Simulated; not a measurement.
# CeN, PBE +U with spin-orbit coupling: a self-consistent calculation at fixed positions

Program: an electronic-structure code (development build), plane waves with its own PAW datasets. The cell is a known structure type with other elements put in, at an estimated volume, with no exact symmetry. It was generated, and needn't be a real material.

## Input

Lengths are in Å, energies in eV and positions fractional. Keys for the starting density, mixing and convergence are left out.

```yaml
crystal:
  lattice:
    - [0.0, 2.4906231, 2.4906231]
    - [2.4906231, 0.0, 2.4906231]
    - [2.4906231, 2.4906231, 0.0]
  atoms:
    - { symbol: Ce, position: [0.007277331, 0.994258604, 0.010326353] }
    - { symbol: "N", position: [0.501464807, 0.515068228, 0.491067914] }
kpoints:
  mp_grid: { grid: [6, 6, 6], shift: [0.0, 0.0, 0.0] }
magnetization:
  noncollinear: true
  spin_orbit: true
scf:
  occupations: { method: fermi_dirac, width: 0.0238 }
hamiltonian:
  pseudopotentials: { kind: paw_fr }
  xc: pbe
  hubbard:
    projectors: all-electron-ortho-atomic
    sites: [{ species: Ce, l: f, u: 5.9, j: 0.75 }]
basis:
  ecutwfc: 420
```

## Result

- Free energy: -6966.4101 eV per cell, -3483.2051 eV per atom (its zero depends on the PAW datasets)
- Energy extrapolated to zero smearing: -6966.4088 eV per cell
- Valence electrons: 17
- k-points at the start of the run: 112
- Spin: spinor wavefunctions, with every site's spin moment under 0.01 μB

Electrons near each atom are the smooth valence density's integral over a sphere (radii in Å: Ce 1.40, N 1.02). The spheres may overlap, only waves up to 11 Å⁻¹ are summed, and the values aren't ionic charges.

| Atom | Electrons |
|---|---|
| Ce 1 | 9.42 |
| N 2 | 4.85 |

Eigenvalues of the Hubbard occupation matrices (spin and orbital together):

- Ce 1 4f: 0.02 0.02 0.02 0.02 0.02 0.02 0.05 0.05 0.07 0.07 0.08 0.08 0.08 0.08

Long-wave Fourier components of the smooth valence density, as its integral over the cell times exp(-iG·r), in electrons:

| h k l | d, Å | Re | Im |
|---|---|---|---|
| 0 0 1 | 2.876 | 0.78 | -0.46 |
| 0 1 0 | 2.876 | 0.80 | 0.47 |
| 1 0 0 | 2.876 | 0.78 | -0.16 |
| 1 1 1 | 2.876 | 0.78 | -0.15 |
| 0 1 1 | 2.491 | 5.89 | -0.20 |
| 1 0 1 | 2.491 | 5.87 | -0.19 |
| 1 1 0 | 2.491 | 5.87 | -0.33 |
| 1 1 2 | 1.761 | 2.10 | -0.06 |
| 1 -1 0 | 1.761 | 2.10 | 0.09 |
| 1 2 1 | 1.761 | 2.09 | -0.24 |
| 2 1 1 | 1.761 | 2.10 | -0.15 |
| 0 1 -1 | 1.761 | 2.08 | -0.19 |
| 1 0 -1 | 1.761 | 2.10 | -0.09 |
| 0 2 1 | 1.502 | -1.24 | 0.13 |

A later search on this cell and these settings reached a state 373 meV per atom lower, so the state above isn't the ground state. An open f shell has many self-consistent states, and a run often ends in a higher one.
